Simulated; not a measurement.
# Ga4Co4, PBE: a self-consistent calculation at fixed positions

Program: an electronic-structure code (development build), plane waves with its own PAW datasets. The cell is strained, with displaced atoms. It was generated, and needn't be a real material.

## Input

Lengths are in Å, energies in eV and positions fractional. Keys for the starting density, mixing and convergence are left out.

```yaml
crystal:
  lattice:
    - [5.7895, 2.942808, 0.018516]
    - [0.055511, 5.774594, -0.006649]
    - [0.010921, -0.003325, 2.852726]
  atoms:
    - { symbol: Ga, position: [0.257862, 0.120234, 0.490025] }
    - { symbol: Ga, position: [0.245854, 0.628152, 0.499422] }
    - { symbol: Ga, position: [0.750068, 0.37305, 0.48765] }
    - { symbol: Ga, position: [0.744585, 0.874345, 0.494167] }
    - { symbol: Co, position: [0.99291, 0.999947, 0.992976] }
    - { symbol: Co, position: [0.003821, 0.501916, 0.011144] }
    - { symbol: Co, position: [0.490341, 0.254863, 0.981052] }
    - { symbol: Co, position: [0.49981, 0.742243, 0.989546] }
kpoints:
  mp_grid: { grid: [3, 4, 6], shift: [0.5, 0.0, 0.0] }
magnetization:
  spin_polarized: false
scf:
  occupations: { method: fermi_dirac }
  lower_state_search: "off"
hamiltonian:
  pseudopotentials: { kind: paw }
  xc: pbe
basis:
  ecutwfc: 420
```

## Result

- Free energy: -35638.7394 eV per cell, -4454.8424 eV per atom (its zero depends on the PAW datasets)
- Energy extrapolated to zero smearing: -35638.6600 eV per cell
- Valence electrons: 120
- k-points at the start of the run: 38
- Spin: not polarised

Electrons near each atom are the smooth valence density's integral over a sphere (radii in Å: Ga 1.40, Co 1.39). The spheres may overlap, only waves up to 11 Å⁻¹ are summed, and the values aren't ionic charges.

| Atom | Electrons |
|---|---|
| Ga 1 | 12.39 |
| Ga 2 | 12.43 |
| Ga 3 | 12.38 |
| Ga 4 | 12.39 |
| Co 5 | 16.87 |
| Co 6 | 16.87 |
| Co 7 | 16.90 |
| Co 8 | 16.90 |

Long-wave Fourier components of the smooth valence density, as its integral over the cell times exp(-iG·r), in electrons:

| h k l | d, Å | Re | Im |
|---|---|---|---|
| 1 0 0 | 5.761 | -0.65 | -0.64 |
| 1 1 0 | 5.202 | -0.11 | 1.25 |
| 0 1 0 | 5.122 | -0.75 | 0.51 |
| 2 1 0 | 3.227 | 1.61 | 2.29 |
| 1 -1 0 | 3.170 | 0.67 | 0.24 |
| 1 2 0 | 2.887 | 13.9 | 0.62 |
| 2 0 0 | 2.880 | 13.9 | 1.87 |
| 0 0 1 | 2.853 | 13.8 | 0.36 |
| 2 2 0 | 2.601 | 1.06 | -1.65 |
| 1 0 1 | 2.564 | 0.98 | -2.88 |
| 0 2 0 | 2.561 | -0.04 | -0.68 |
| 1 0 -1 | 2.549 | 0.10 | 1.94 |
| 1 1 1 | 2.503 | -0.64 | 2.27 |
| 1 1 -1 | 2.500 | 1.71 | -0.56 |

This state isn't known to be the ground state.
